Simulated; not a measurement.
# Si2As2Ta2Ti4Ir4, r2SCAN +U: a self-consistent calculation at fixed positions

Program: an electronic-structure code (development build), plane waves with its own PAW datasets. The cell is a stack of two films. It was generated, and needn't be a real material.

## Input

Lengths are in Å, energies in eV and positions fractional. Keys for the starting density, mixing and convergence are left out.

```yaml
crystal:
  lattice:
    - [3.435462, -0.022899, -0.053163]
    - [-0.025096, 3.679408, -0.007394]
    - [-0.261309, -0.033161, 16.886463]
  atoms:
    - { symbol: Si, position: [0.24627, 0.714816, 0.05072] }
    - { symbol: Si, position: [0.814086, 0.211938, 0.04859] }
    - { symbol: As, position: [0.862308, 0.725163, 0.293487] }
    - { symbol: As, position: [0.33294, 0.318637, 0.217894] }
    - { symbol: Ta, position: [0.871758, 0.756947, 0.159143] }
    - { symbol: Ta, position: [0.261151, 0.176378, 0.358119] }
    - { symbol: Ti, position: [0.823273, 0.995667, 0.514254] }
    - { symbol: Ti, position: [0.877021, 0.982409, 0.763907] }
    - { symbol: Ti, position: [0.943651, 0.46761, 0.658942] }
    - { symbol: Ti, position: [0.824473, 0.522705, 0.890388] }
    - { symbol: Ir, position: [0.424145, 0.016402, 0.635641] }
    - { symbol: Ir, position: [0.432794, 0.007845, 0.904119] }
    - { symbol: Ir, position: [0.378988, 0.536987, 0.513614] }
    - { symbol: Ir, position: [0.325545, 0.496098, 0.777318] }
kpoints:
  mp_grid: { grid: [5, 5, 1], shift: [0.0, 0.5, 0.0] }
magnetization:
  spin_polarized: false
scf:
  occupations: { method: fermi_dirac, width: 0.022 }
  lower_state_search: "off"
hamiltonian:
  pseudopotentials: { kind: paw }
  xc: r2scan
  hubbard:
    projectors: all-electron-ortho-atomic
    sites: [{ species: Ir, l: d, u_eff: 2.66 }]
basis:
  ecutwfc: 500
```

## Result

- Free energy: -88700.3291 eV per cell, -6335.7378 eV per atom (its zero depends on the PAW datasets)
- Energy extrapolated to zero smearing: -88700.3189 eV per cell
- Valence electrons: 180
- k-points at the start of the run: 13
- Spin: not polarised

Electrons near each atom are the smooth valence density's integral over a sphere (radii in Å: Si 1.40, As 1.40, Ta 1.40, Ti 1.40, Ir 1.40). The spheres may overlap, only waves up to 11 Å⁻¹ are summed, and the values aren't ionic charges.

| Atom | Electrons |
|---|---|
| Si 1 | 3.86 |
| Si 2 | 3.67 |
| As 3 | 14.83 |
| As 4 | 14.66 |
| Ta 5 | 11.84 |
| Ta 6 | 11.21 |
| Ti 7 | 11.40 |
| Ti 8 | 11.60 |
| Ti 9 | 11.64 |
| Ti 10 | 11.62 |
| Ir 11 | 16.50 |
| Ir 12 | 16.39 |
| Ir 13 | 16.33 |
| Ir 14 | 16.63 |

Eigenvalues of the Hubbard occupation matrices (for one spin):

- Ir 11 5d: 0.75 0.79 0.82 0.85 0.87
- Ir 12 5d: 0.75 0.81 0.83 0.84 0.85
- Ir 13 5d: 0.75 0.79 0.83 0.84 0.86
- Ir 14 5d: 0.74 0.79 0.83 0.85 0.86

Long-wave Fourier components of the smooth valence density, as its integral over the cell times exp(-iG·r), in electrons:

| h k l | d, Å | Re | Im |
|---|---|---|---|
| 0 0 1 | 16.880 | -13.8 | 18.5 |
| 0 0 2 | 8.440 | -25.1 | 1.07 |
| 0 0 3 | 5.627 | -15.3 | 25.5 |
| 0 0 4 | 4.220 | 3.81 | 0.63 |
| 0 1 0 | 3.679 | -2.08 | 3.17 |
| 0 1 -1 | 3.598 | -3.56 | -0.01 |
| 0 1 1 | 3.591 | 2.37 | 6.05 |
| 1 0 0 | 3.434 | -6.03 | -8.09 |
| 1 0 -1 | 3.386 | 0.58 | 16.4 |
| 0 1 -2 | 3.378 | 7.68 | 0.52 |
| 0 0 5 | 3.376 | -19.1 | 7.42 |
| 0 1 2 | 3.367 | 9.96 | 1.83 |
| 1 0 1 | 3.345 | 3.03 | -3.69 |
| 1 0 -2 | 3.216 | -13.2 | 5.88 |

This state isn't known to be the ground state.
